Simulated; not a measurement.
# Br8PdGa2Cl, r2SCAN: a self-consistent calculation at fixed positions

Program: an electronic-structure code (development build), plane waves with its own PAW datasets. The cell is a crystal's, with a point defect. It was generated, and needn't be a real material.

## Input

Lengths are in Å, energies in eV and positions fractional. Keys for the starting density, mixing and convergence are left out.

```yaml
crystal:
  lattice:
    - [6.446013, 4.046305, -0.014627]
    - [6.556615, -4.219821, -0.032211]
    - [0.603674, -0.023363, -7.429421]
  atoms:
    - { symbol: Br, position: [0.349857, 0.880096, 0.864544] }
    - { symbol: Br, position: [0.128167, 0.642608, 0.144724] }
    - { symbol: Br, position: [0.657405, 0.094874, 0.16741] }
    - { symbol: Br, position: [0.929326, 0.31483, 0.867065] }
    - { symbol: Br, position: [0.391526, 0.400138, 0.711254] }
    - { symbol: Br, position: [0.620168, 0.608469, 0.29849] }
    - { symbol: Pd, position: [0.009643, 0.990386, 0.991283] }
    - { symbol: Br, position: [0.185157, 0.143225, 0.356379] }
    - { symbol: Br, position: [0.821779, 0.818211, 0.647335] }
    - { symbol: Ga, position: [0.21893, 0.208081, 0.668918] }
    - { symbol: Ga, position: [0.792019, 0.773402, 0.320514] }
    - { symbol: Cl, position: [0.513022, 0.480421, 0.028965] }
kpoints:
  mp_grid: { grid: [3, 3, 3], shift: [0.0, 0.5, 0.5] }
magnetization:
  spin_polarized: false
scf:
  occupations: { method: fermi_dirac, width: 0.0175 }
  lower_state_search: "off"
hamiltonian:
  pseudopotentials: { kind: paw }
  xc: r2scan
total_charge: 2
basis:
  ecutwfc: 500
```

## Result

- Free energy: -38001.3613 eV per cell, -3166.7801 eV per atom (its zero depends on the PAW datasets)
- Energy extrapolated to zero smearing: -38001.3501 eV per cell
- Valence electrons: 105
- k-points at the start of the run: 14
- Spin: not polarised

Electrons near each atom are the smooth valence density's integral over a sphere (radii in Å: Br 1.40, Pd 1.40, Ga 1.40, Cl 1.28). The spheres may overlap, only waves up to 11 Å⁻¹ are summed, and the values aren't ionic charges.

| Atom | Electrons |
|---|---|
| Br 1 | 5.94 |
| Br 2 | 5.92 |
| Br 3 | 5.94 |
| Br 4 | 6.02 |
| Br 5 | 5.87 |
| Br 6 | 5.98 |
| Pd 7 | 16.96 |
| Br 8 | 5.89 |
| Br 9 | 5.87 |
| Ga 10 | 11.75 |
| Ga 11 | 11.92 |
| Cl 12 | 5.93 |

Long-wave Fourier components of the smooth valence density, as its integral over the cell times exp(-iG·r), in electrons:

| h k l | d, Å | Re | Im |
|---|---|---|---|
| 0 0 1 | 7.427 | 15.6 | -1.36 |
| 0 1 0 | 7.051 | 15.2 | 1.42 |
| 1 0 0 | 6.885 | 14.4 | -2.04 |
| 1 1 0 | 6.476 | -1.37 | -1.00 |
| 0 1 1 | 5.245 | 27.5 | 2.32 |
| 1 0 1 | 5.157 | 29.3 | 0.40 |
| 1 1 1 | 5.099 | 41.1 | 0.69 |
| 0 1 -1 | 4.992 | -11.4 | -1.49 |
| 1 0 -1 | 4.948 | -11.4 | -3.01 |
| 1 1 -1 | 4.689 | 24.3 | -0.04 |
| 1 -1 0 | 4.132 | 40.0 | -2.56 |
| 1 2 0 | 3.869 | -8.93 | -2.89 |
| 2 1 0 | 3.786 | -8.92 | -2.88 |
| 0 0 2 | 3.714 | -6.43 | 0.23 |

This state isn't known to be the ground state.
